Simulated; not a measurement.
# Tl2KSnO2, PBE: a self-consistent calculation at fixed positions

Program: an electronic-structure code (development build), plane waves with its own PAW datasets. The cell is a crystal's, with a point defect. It was generated, and needn't be a real material.

## Input

Lengths are in Å, energies in eV and positions fractional. Keys for the starting density, mixing and convergence are left out.

```yaml
crystal:
  lattice:
    - [-0.005682, 3.492893, -0.050772]
    - [6.190845, -1.756544, -0.016125]
    - [1.755674, 0.081709, -5.768294]
  atoms:
    - { symbol: Tl, position: [0.282327, 0.685938, 0.846904] }
    - { symbol: Tl, position: [0.665998, 0.301728, 0.132919] }
    - { symbol: K, position: [0.175786, 0.24056, 0.709688] }
    - { symbol: Sn, position: [0.8429, 0.716302, 0.376684] }
    - { symbol: O, position: [0.759405, 0.497485, 0.760431] }
    - { symbol: O, position: [0.270036, 0.559308, 0.257785] }
kpoints:
  mp_grid: { grid: [5, 3, 3], shift: [0.5, 0.0, 0.5] }
magnetization:
  spin_polarized: false
scf:
  occupations: { method: cold, width: 0.1375 }
  lower_state_search: "off"
hamiltonian:
  pseudopotentials: { kind: paw }
  xc: pbe
basis:
  ecutwfc: 420
```

## Result

- Free energy: -31582.3727 eV per cell, -5263.7288 eV per atom (its zero depends on the PAW datasets)
- Energy extrapolated to zero smearing: -31582.3719 eV per cell
- Valence electrons: 61
- k-points at the start of the run: 23
- Spin: not polarised

Electrons near each atom are the smooth valence density's integral over a sphere (radii in Å: Tl 1.40, K 1.40, Sn 1.40, O 0.95). The spheres may overlap, only waves up to 11 Å⁻¹ are summed, and the values aren't ionic charges.

| Atom | Electrons |
|---|---|
| Tl 1 | 11.52 |
| Tl 2 | 11.38 |
| K 3 | 7.99 |
| Sn 4 | 12.20 |
| O 5 | 5.73 |
| O 6 | 5.60 |

Long-wave Fourier components of the smooth valence density, as its integral over the cell times exp(-iG·r), in electrons:

| h k l | d, Å | Re | Im |
|---|---|---|---|
| 0 1 0 | 5.907 | -20.4 | 5.78 |
| 0 0 1 | 5.755 | 3.14 | -0.23 |
| 0 1 1 | 4.918 | -1.26 | -6.42 |
| 0 1 -1 | 3.619 | -4.20 | -6.70 |
| 1 -1 0 | 3.359 | -1.66 | -5.60 |
| 1 0 0 | 3.338 | 1.55 | 1.53 |
| 1 0 1 | 3.039 | 3.28 | -1.83 |
| 0 2 1 | 3.018 | 2.32 | 4.23 |
| 1 -1 -1 | 2.975 | -7.24 | 1.96 |
| 0 1 2 | 2.956 | -13.4 | -1.60 |
| 0 2 0 | 2.954 | -14.8 | -7.25 |
| 0 0 2 | 2.877 | -15.9 | 6.14 |
| 1 -1 1 | 2.832 | -14.7 | 1.76 |
| 1 0 -1 | 2.756 | -15.4 | -3.96 |

This state isn't known to be the ground state.
